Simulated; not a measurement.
# NRu2Ge2, PBE: a self-consistent calculation at fixed positions

Program: an electronic-structure code (development build), plane waves with its own PAW datasets. The cell is a known structure type with other elements put in, at an estimated volume. It was generated, and needn't be a real material.

## Input

Lengths are in Å, energies in eV and positions fractional. Keys for the starting density, mixing and convergence are left out.

```yaml
crystal:
  lattice:
    - [0.0, 3.85137, 0.0]
    - [3.85137, 0.0, 0.0]
    - [1.925685, 1.925685, -4.483541]
  atoms:
    - { symbol: "N", position: [0.0, 0.0, 0.0] }
    - { symbol: Ru, position: [0.75, 0.25, 0.5] }
    - { symbol: Ru, position: [0.25, 0.75, 0.5] }
    - { symbol: Ge, position: [0.371, 0.371, 0.258] }
    - { symbol: Ge, position: [0.629, 0.629, 0.742] }
kpoints:
  mp_grid: { grid: [5, 5, 4], shift: [0.0, 0.0, 0.5] }
magnetization:
  spin_polarized: false
scf:
  occupations: { method: fermi_dirac }
  lower_state_search: "off"
hamiltonian:
  pseudopotentials: { kind: paw }
  xc: pbe
basis:
  ecutwfc: 420
```

## Result

- Free energy: -20722.4873 eV per cell, -4144.4975 eV per atom (its zero depends on the PAW datasets)
- Energy extrapolated to zero smearing: -20722.4119 eV per cell
- Valence electrons: 65
- k-points at the start of the run: 30
- Spin: not polarised

Electrons near each atom are the smooth valence density's integral over a sphere (radii in Å: N 1.02, Ru 1.40, Ge 1.40). The spheres may overlap, only waves up to 11 Å⁻¹ are summed, and the values aren't ionic charges.

| Atom | Electrons |
|---|---|
| N 1 | 4.25 |
| Ru 2 | 16.00 |
| Ru 3 | 16.00 |
| Ge 4 | 14.29 |
| Ge 5 | 14.29 |

Long-wave Fourier components of the smooth valence density, as its integral over the cell times exp(-iG·r), in electrons:

| h k l | d, Å | Re | Im |
|---|---|---|---|
| 0 0 1 | 4.484 | -22.2 | 0.00 |
| 0 1 0 | 3.539 | -10.8 | 0.00 |
| 0 1 1 | 3.539 | -10.8 | 0.00 |
| 1 0 0 | 3.539 | -10.8 | 0.00 |
| 1 0 1 | 3.539 | -10.8 | 0.00 |
| 1 1 1 | 2.723 | 3.60 | 0.00 |
| 1 -1 0 | 2.723 | 3.60 | 0.00 |
| 0 1 2 | 2.361 | 15.2 | 0.00 |
| 0 1 -1 | 2.361 | 15.2 | 0.00 |
| 1 0 2 | 2.361 | 15.2 | 0.00 |
| 1 0 -1 | 2.361 | 15.2 | 0.00 |
| 1 1 0 | 2.328 | 16.2 | 0.00 |
| 1 1 2 | 2.328 | 16.2 | 0.00 |
| 1 -1 1 | 2.328 | 16.2 | 0.00 |

This state isn't known to be the ground state.
